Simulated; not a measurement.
# Cs2InAgBr6, HSE06: a self-consistent calculation at fixed positions

Program: an electronic-structure code (development build), plane waves with its own PAW datasets. The cell is a known structure type with other elements put in, at an estimated volume. It was generated, and needn't be a real material.

## Input

Lengths are in Å, energies in eV and positions fractional. Keys for the starting density, mixing and convergence are left out.

```yaml
crystal:
  lattice:
    - [0.0, 5.401873, 5.401873]
    - [5.401873, 0.0, 5.401873]
    - [5.401873, 5.401873, 0.0]
  atoms:
    - { symbol: Cs, position: [0.25, 0.25, 0.25] }
    - { symbol: Cs, position: [0.75, 0.75, 0.75] }
    - { symbol: In, position: [0.0, 0.0, 0.0] }
    - { symbol: Ag, position: [0.5, 0.5, 0.5] }
    - { symbol: Br, position: [0.76021, 0.23979, 0.23979] }
    - { symbol: Br, position: [0.23979, 0.76021, 0.23979] }
    - { symbol: Br, position: [0.23979, 0.76021, 0.76021] }
    - { symbol: Br, position: [0.76021, 0.23979, 0.76021] }
    - { symbol: Br, position: [0.23979, 0.23979, 0.76021] }
    - { symbol: Br, position: [0.76021, 0.76021, 0.23979] }
kpoints:
  mp_grid: { grid: [2, 2, 2], shift: [0, 0, 0] }
magnetization:
  spin_polarized: false
scf:
  occupations: { method: fermi_dirac }
hamiltonian:
  pseudopotentials: { kind: paw }
  xc: hse06
basis:
  ecutwfc: 420
```

## Result

The hybrid ran on the mesh above. Its free energy and density were then corrected to a 3×3×3 mesh, by adding the change that a PBE run showed between the two meshes.

- Free energy: -41269.3802 eV per cell, -4126.9380 eV per atom (its zero depends on the PAW datasets)
- Valence electrons: 92
- k-points at the start of the run: 3
- Spin: not polarised

Electrons near each atom are the smooth valence density's integral over a sphere (radii in Å: Cs 1.40, In 1.40, Ag 1.40, Br 1.40). The spheres may overlap, only waves up to 11 Å⁻¹ are summed, and the values aren't ionic charges.

| Atom | Electrons |
|---|---|
| Cs 1 | 6.69 |
| Cs 2 | 6.69 |
| In 3 | 11.48 |
| Ag 4 | 17.90 |
| Br 5 | 6.16 |
| Br 6 | 6.16 |
| Br 7 | 6.16 |
| Br 8 | 6.16 |
| Br 9 | 6.16 |
| Br 10 | 6.16 |

Long-wave Fourier components of the smooth valence density, as its integral over the cell times exp(-iG·r), in electrons:

| h k l | d, Å | Re | Im |
|---|---|---|---|
| 0 0 1 | 6.237 | -3.78 | 0.00 |
| 0 1 0 | 6.237 | -3.78 | 0.00 |
| 1 0 0 | 6.237 | -3.78 | 0.00 |
| 1 1 1 | 6.237 | -3.78 | 0.00 |
| 0 1 1 | 5.402 | 25.6 | 0.00 |
| 1 0 1 | 5.402 | 25.6 | 0.00 |
| 1 1 0 | 5.402 | 25.6 | 0.00 |
| 0 1 -1 | 3.820 | 24.1 | 0.00 |
| 1 0 -1 | 3.820 | 24.1 | 0.00 |
| 1 1 2 | 3.820 | 24.1 | 0.00 |
| 1 -1 0 | 3.820 | 24.1 | 0.00 |
| 1 2 1 | 3.820 | 24.1 | 0.00 |
| 2 1 1 | 3.820 | 24.1 | 0.00 |
| 0 1 2 | 3.257 | -5.83 | 0.00 |

This state isn't known to be the ground state.
